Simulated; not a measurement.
# Ge6ZrFe6, PBE: a self-consistent calculation at fixed positions

Program: an electronic-structure code (development build), plane waves with its own PAW datasets. The cell is a slab in vacuum. It was generated, and needn't be a real material.

## Input

Lengths are in Å, energies in eV and positions fractional. Keys for the starting density, mixing and convergence are left out.

```yaml
crystal:
  lattice:
    - [5.1673, 0.0, 0.0]
    - [-0.014457, -8.084107, 0.0]
    - [0.0, 0.0, 20.92594837]
  atoms:
    - { symbol: Ge, position: [0.682465, 0.990825, 0.55485246] }
    - { symbol: Ge, position: [0.711222, 0.987172, 0.40709838] }
    - { symbol: Ge, position: [0.184805, 0.343553, 0.48480665] }
    - { symbol: Ge, position: [0.20851, 0.656727, 0.4834809] }
    - { symbol: Zr, position: [0.164661, 0.99423, 0.48029771] }
    - { symbol: Fe, position: [0.930457, 0.239565, 0.59237382], spin: 4.0 }
    - { symbol: Fe, position: [0.688526, 0.225795, 0.48293046], spin: 4.0 }
    - { symbol: Fe, position: [0.440492, 0.217344, 0.59375109], spin: 4.0 }
    - { symbol: Fe, position: [0.438787, 0.730451, 0.58864019], spin: -4.0 }
    - { symbol: Fe, position: [0.702901, 0.750313, 0.48547264], spin: -4.0 }
    - { symbol: Fe, position: [0.915231, 0.739722, 0.59380575], spin: -4.0 }
    - { symbol: Ge, position: [0.701625, 0.478742, 0.56182003] }
    - { symbol: Ge, position: [0.706488, 0.502263, 0.40619426] }
kpoints:
  mp_grid: { grid: [4, 3, 1], shift: [0.0, 0.0, 0.0] }
magnetization:
  spin_polarized: true
scf:
  occupations: { method: fermi_dirac }
hamiltonian:
  pseudopotentials: { kind: paw }
  xc: pbe
efield:
  axis: 3
  dipole_correction: true
basis:
  ecutwfc: 420
```

## Result

- Free energy: -56828.9149 eV per cell, -4371.4550 eV per atom (its zero depends on the PAW datasets)
- Energy extrapolated to zero smearing: -56828.7094 eV per cell
- Valence electrons: 192
- k-points at the start of the run: 7
- Spin: collinear
- Total spin moment of the cell: about 0.1 μB

Electrons near each atom are the smooth valence density's integral over a sphere (radii in Å: Ge 1.40, Zr 1.40, Fe 1.40). The spheres may overlap, only waves up to 11 Å⁻¹ are summed, and the values aren't ionic charges. The spin moments are the program's own, from other spheres that don't overlap.

| Atom | Electrons | Spin moment, μB |
|---|---|---|
| Ge 1 | 13.30 | -0.01 |
| Ge 2 | 12.79 | 0.01 |
| Ge 3 | 12.84 | -0.05 |
| Ge 4 | 12.90 | 0.05 |
| Zr 5 | 9.87 | -0.01 |
| Fe 6 | 15.46 | 2.57 |
| Fe 7 | 15.61 | 2.21 |
| Fe 8 | 15.38 | 2.67 |
| Fe 9 | 15.44 | -2.65 |
| Fe 10 | 15.71 | -2.12 |
| Fe 11 | 15.40 | -2.70 |
| Ge 12 | 13.04 | 0.00 |
| Ge 13 | 12.49 | 0.01 |

Long-wave Fourier components of the smooth valence density, as its integral over the cell times exp(-iG·r), in electrons:

| h k l | d, Å | Re | Im |
|---|---|---|---|
| 0 0 1 | 20.926 | -173 | 21.9 |
| 0 0 2 | 10.463 | 123 | -35.7 |
| 0 1 0 | 8.084 | -0.18 | 1.02 |
| 0 1 1 | 7.541 | 1.46 | -0.90 |
| 0 1 -1 | 7.541 | -0.90 | -1.22 |
| 0 0 3 | 6.975 | -59.8 | 36.3 |
| 0 1 2 | 6.397 | -2.32 | 0.84 |
| 0 1 -2 | 6.397 | 1.21 | 1.39 |
| 0 1 3 | 5.281 | 2.41 | -0.70 |
| 0 1 -3 | 5.281 | -0.56 | -1.43 |
| 0 0 4 | 5.231 | 4.05 | -23.8 |
| 1 0 0 | 5.167 | -12.9 | 44.6 |
| 1 0 1 | 5.017 | 13.8 | -39.0 |
| 1 0 -1 | 5.017 | 8.66 | -38.0 |

This state isn't known to be the ground state.
